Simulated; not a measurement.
# Sn4Sr4, revPBE with spin-orbit coupling: a self-consistent calculation at fixed positions

Program: an electronic-structure code (development build), plane waves with its own PAW datasets. The cell is strained, with displaced atoms. It was generated, and needn't be a real material.

## Input

Lengths are in Å, energies in eV and positions fractional. Keys for the starting density, mixing and convergence are left out.

```yaml
crystal:
  lattice:
    - [5.083153, -0.00197, 0.308202]
    - [2.543919, -5.929316, 0.153989]
    - [-0.547022, -0.000167, -8.97561]
  atoms:
    - { symbol: Sn, position: [0.455969, 0.147183, 0.376115] }
    - { symbol: Sn, position: [0.415913, 0.186879, 0.883666] }
    - { symbol: Sn, position: [0.601451, 0.862288, 0.133393] }
    - { symbol: Sn, position: [0.561583, 0.848481, 0.626065] }
    - { symbol: Sr, position: [0.147047, 0.737107, 0.372379] }
    - { symbol: Sr, position: [0.131789, 0.73594, 0.867906] }
    - { symbol: Sr, position: [0.875813, 0.257919, 0.117314] }
    - { symbol: Sr, position: [0.855109, 0.292358, 0.619284] }
kpoints:
  mp_grid: { grid: [4, 3, 2], shift: [0.0, 0.5, 0.5] }
magnetization:
  noncollinear: true
  spin_orbit: true
scf:
  occupations: { method: fermi_dirac }
hamiltonian:
  pseudopotentials: { kind: paw_fr }
  xc: revpbe
basis:
  ecutwfc: 420
```

## Result

- Free energy: -38333.0019 eV per cell, -4791.6252 eV per atom (its zero depends on the PAW datasets)
- Energy extrapolated to zero smearing: -38332.9558 eV per cell
- Valence electrons: 96
- k-points at the start of the run: 12
- Spin: spinor wavefunctions, with every site's spin moment under 0.01 μB

Electrons near each atom are the smooth valence density's integral over a sphere (radii in Å: Sn 1.40, Sr 1.40). The spheres may overlap, only waves up to 11 Å⁻¹ are summed, and the values aren't ionic charges.

| Atom | Electrons |
|---|---|
| Sn 1 | 12.37 |
| Sn 2 | 12.33 |
| Sn 3 | 12.36 |
| Sn 4 | 12.33 |
| Sr 5 | 8.06 |
| Sr 6 | 8.04 |
| Sr 7 | 8.06 |
| Sr 8 | 8.04 |

Long-wave Fourier components of the smooth valence density, as the integral over the cell of the density times exp(-iG·r), in electrons:

| h k l | d, Å | Re | Im |
|---|---|---|---|
| 0 0 1 | 8.926 | -0.12 | -0.61 |
| 0 1 0 | 5.928 | 22.9 | -1.52 |
| 0 1 1 | 4.939 | 0.01 | -6.15 |
| 0 1 -1 | 4.938 | -0.45 | 1.28 |
| 1 1 0 | 4.651 | -18.9 | 3.89 |
| 1 0 0 | 4.649 | -21.0 | 1.85 |
| 0 0 2 | 4.463 | 0.36 | 0.01 |
| 1 1 -1 | 4.327 | -3.32 | 1.97 |
| 1 0 -1 | 4.325 | -0.35 | -0.91 |
| 1 1 1 | 3.949 | 1.31 | 3.87 |
| 1 0 1 | 3.947 | 4.85 | -0.06 |
| 0 1 2 | 3.566 | 9.06 | -4.98 |
| 0 1 -2 | 3.565 | -9.67 | -2.03 |
| 1 1 -2 | 3.416 | 33.8 | -3.03 |

This state isn't known to be the ground state.
